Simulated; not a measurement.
# I3CsGe, r2SCAN: a self-consistent calculation at fixed positions

Program: an electronic-structure code (development build), plane waves with its own PAW datasets. The cell is strained, with displaced atoms. It was generated, and needn't be a real material.

## Input

Lengths are in Å, energies in eV and positions fractional. Keys for the starting density, mixing and convergence are left out.

```yaml
crystal:
  lattice:
    - [4.154471, 2.462677, 3.581118]
    - [-4.128091, 2.45134, 3.55768]
    - [0.003372, -4.78962, 3.484523]
  atoms:
    - { symbol: I, position: [0.507839, 0.99675, 0.51407] }
    - { symbol: I, position: [0.511988, 0.507248, 0.996211] }
    - { symbol: I, position: [0.991582, 0.504013, 0.504612] }
    - { symbol: Cs, position: [0.013986, 0.009175, 0.008666] }
    - { symbol: Ge, position: [0.532723, 0.532315, 0.54407] }
kpoints:
  mp_grid: { grid: [3, 3, 3], shift: [0.5, 0.5, 0.5] }
magnetization:
  spin_polarized: false
scf:
  occupations: { method: fermi_dirac, width: 0.0835 }
  lower_state_search: "off"
hamiltonian:
  pseudopotentials: { kind: paw }
  xc: r2scan
basis:
  ecutwfc: 500
```

## Result

- Free energy: -32577.3875 eV per cell, -6515.4775 eV per atom (its zero depends on the PAW datasets)
- Energy extrapolated to zero smearing: -32577.3873 eV per cell
- Valence electrons: 74
- k-points at the start of the run: 14
- Spin: not polarised

Electrons near each atom are the smooth valence density's integral over a sphere (radii in Å: I 1.40, Cs 1.40, Ge 1.40). The spheres may overlap, only waves up to 11 Å⁻¹ are summed, and the values aren't ionic charges.

| Atom | Electrons |
|---|---|
| I 1 | 15.12 |
| I 2 | 15.14 |
| I 3 | 15.12 |
| Cs 4 | 6.65 |
| Ge 5 | 12.58 |

Long-wave Fourier components of the smooth valence density, as its integral over the cell times exp(-iG·r), in electrons:

| h k l | d, Å | Re | Im |
|---|---|---|---|
| 1 0 0 | 6.005 | -20.3 | 4.55 |
| 0 1 0 | 5.968 | -20.3 | 3.45 |
| 0 0 1 | 5.921 | -20.0 | 5.08 |
| 1 1 0 | 4.332 | 2.20 | -6.76 |
| 1 0 1 | 4.256 | 1.82 | -7.30 |
| 0 1 1 | 4.240 | 1.96 | -5.25 |
| 1 0 -1 | 4.177 | 3.24 | 1.35 |
| 0 1 -1 | 4.168 | 3.25 | 0.35 |
| 1 -1 0 | 4.141 | 3.21 | -0.66 |
| 1 1 1 | 3.540 | 30.2 | 3.33 |
| 1 1 -1 | 3.453 | 27.4 | 0.69 |
| 1 -1 1 | 3.395 | 27.2 | 1.22 |
| 1 -1 -1 | 3.392 | 27.3 | -1.87 |
| 2 0 0 | 3.003 | 41.9 | -5.73 |

This state isn't known to be the ground state.
